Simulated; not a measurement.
# Ba3Bi3Na3, r2SCAN: a self-consistent calculation at fixed positions

Program: an electronic-structure code (development build), plane waves with its own PAW datasets. The cell is strained, with displaced atoms. It was generated, and needn't be a real material.

## Input

Lengths are in Å, energies in eV and positions fractional. Keys for the starting density, mixing and convergence are left out.

```yaml
crystal:
  lattice:
    - [4.220237, 7.25971, 0.039548]
    - [-4.244849, 7.27392, 0.001272]
    - [0.022683, 0.013966, 4.93958]
  atoms:
    - { symbol: Ba, position: [0.405046, 0.579062, 0.021882] }
    - { symbol: Ba, position: [0.603432, 0.999193, 0.996524] }
    - { symbol: Ba, position: [0.01219, 0.40429, 0.002882] }
    - { symbol: Bi, position: [0.015066, 0.99794, 0.014669] }
    - { symbol: Na, position: [0.239554, 0.010118, 0.462744] }
    - { symbol: Na, position: [0.031031, 0.738719, 0.537445] }
    - { symbol: Na, position: [0.773831, 0.234245, 0.473599] }
    - { symbol: Bi, position: [0.676356, 0.677533, 0.496582] }
    - { symbol: Bi, position: [0.299805, 0.362286, 0.512316] }
kpoints:
  mp_grid: { grid: [3, 3, 4], shift: [0.0, 0.0, 0.0] }
magnetization:
  spin_polarized: false
scf:
  occupations: { method: fermi_dirac }
  lower_state_search: "off"
hamiltonian:
  pseudopotentials: { kind: paw }
  xc: r2scan
basis:
  ecutwfc: 500
```

## Result

- Free energy: -59600.2052 eV per cell, -6622.2450 eV per atom (its zero depends on the PAW datasets)
- Energy extrapolated to zero smearing: -59600.2046 eV per cell
- Valence electrons: 102
- k-points at the start of the run: 19
- Spin: not polarised

Electrons near each atom are the smooth valence density's integral over a sphere (radii in Å: Ba 1.40, Bi 1.40, Na 1.40). The spheres may overlap, only waves up to 11 Å⁻¹ are summed, and the values aren't ionic charges.

| Atom | Electrons |
|---|---|
| Ba 1 | 7.37 |
| Ba 2 | 7.36 |
| Ba 3 | 7.40 |
| Bi 4 | 13.06 |
| Na 5 | 8.32 |
| Na 6 | 8.36 |
| Na 7 | 8.28 |
| Bi 8 | 13.01 |
| Bi 9 | 13.10 |

Long-wave Fourier components of the smooth valence density, as the integral over the cell of the density times exp(-iG·r), in electrons:

| h k l | d, Å | Re | Im |
|---|---|---|---|
| 0 1 0 | 7.325 | 1.68 | 0.87 |
| 1 0 0 | 7.304 | 8.20 | -3.99 |
| 1 1 0 | 7.267 | 2.15 | 0.74 |
| 0 0 1 | 4.939 | -15.7 | -2.54 |
| 1 -1 0 | 4.232 | 17.3 | 1.99 |
| 1 2 0 | 4.211 | 17.4 | -8.66 |
| 2 1 0 | 4.198 | 20.4 | 1.39 |
| 1 0 1 | 4.112 | 6.84 | 1.48 |
| 0 1 -1 | 4.105 | 12.8 | 1.26 |
| 1 1 1 | 4.096 | 6.14 | -2.98 |
| 0 1 1 | 4.086 | 8.95 | -3.77 |
| 1 1 -1 | 4.074 | 15.0 | 3.01 |
| 1 0 -1 | 4.071 | 6.27 | 0.13 |
| 0 2 0 | 3.663 | 4.07 | -0.62 |

This state isn't known to be the ground state.
